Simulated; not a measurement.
# Fe4As4, a composed functional: a self-consistent calculation at fixed positions

Program: an electronic-structure code (development build), plane waves with its own PAW datasets. The cell is a known structure type with other elements put in, then strained and with its atoms displaced. It was generated, and needn't be a real material.

## Input

Lengths are in Å, energies in eV and positions fractional. Keys for the starting density, mixing and convergence are left out.

```yaml
crystal:
  lattice:
    - [5.264924, -0.003167, -0.012381]
    - [-0.001968, 3.217439, 0.000397]
    - [-0.013751, 0.00071, 5.808862]
  atoms:
    - { symbol: Fe, position: [0.989655, 0.275351, 0.149683] }
    - { symbol: Fe, position: [0.507175, 0.74527, 0.756906] }
    - { symbol: Fe, position: [0.523884, 0.251126, 0.287713] }
    - { symbol: Fe, position: [0.999417, 0.787282, 0.85588] }
    - { symbol: As, position: [0.204947, 0.184328, 0.606919] }
    - { symbol: As, position: [0.28197, 0.799315, 0.09848] }
    - { symbol: As, position: [0.715636, 0.205041, 0.913122] }
    - { symbol: As, position: [0.794556, 0.706534, 0.403854] }
kpoints:
  mp_grid: { grid: [2, 3, 2], shift: [0, 0, 0] }
magnetization:
  spin_polarized: false
scf:
  occupations: { method: fermi_dirac, width: 0.0706 }
hamiltonian:
  pseudopotentials: { kind: paw }
  xc:
    exchange: pbe
    correlation: pbe
    exx: { coeff: 0.269, omega: 0.114 }
basis:
  ecutwfc: 420
```

## Result

The hybrid ran on the mesh above. Its free energy and density were then corrected to a 4×6×3 mesh, by adding the change that a PBE run showed between the two meshes.

- Free energy: -37337.1989 eV per cell, -4667.1499 eV per atom (its zero depends on the PAW datasets)
- Valence electrons: 124
- k-points at the start of the run: 8
- Spin: not polarised

Electrons near each atom are the smooth valence density's integral over a sphere (radii in Å: Fe 1.40, As 1.40). The spheres may overlap, only waves up to 11 Å⁻¹ are summed, and the values aren't ionic charges.

| Atom | Electrons |
|---|---|
| Fe 1 | 17.11 |
| Fe 2 | 16.73 |
| Fe 3 | 16.57 |
| Fe 4 | 17.20 |
| As 5 | 14.36 |
| As 6 | 15.14 |
| As 7 | 15.63 |
| As 8 | 14.52 |

Long-wave Fourier components of the smooth valence density, as its integral over the cell times exp(-iG·r), in electrons:

| h k l | d, Å | Re | Im |
|---|---|---|---|
| 0 0 1 | 5.809 | 15.7 | -0.01 |
| 1 0 0 | 5.265 | 1.97 | 3.76 |
| 1 0 -1 | 3.910 | 6.33 | 0.55 |
| 1 0 1 | 3.892 | 11.8 | -0.41 |
| 0 1 0 | 3.217 | 7.99 | 0.22 |
| 0 0 2 | 2.904 | -13.9 | 5.47 |
| 0 1 1 | 2.815 | -14.0 | 9.00 |
| 0 1 -1 | 2.814 | 22.8 | -4.71 |
| 1 -1 0 | 2.747 | -2.09 | -6.44 |
| 1 1 0 | 2.744 | 2.94 | -6.49 |
| 2 0 0 | 2.632 | 9.72 | -2.99 |
| 1 0 -2 | 2.548 | 46.3 | 5.73 |
| 1 0 2 | 2.538 | -18.5 | -5.35 |
| 1 -1 -1 | 2.486 | -19.9 | -0.69 |

This state isn't known to be the ground state.
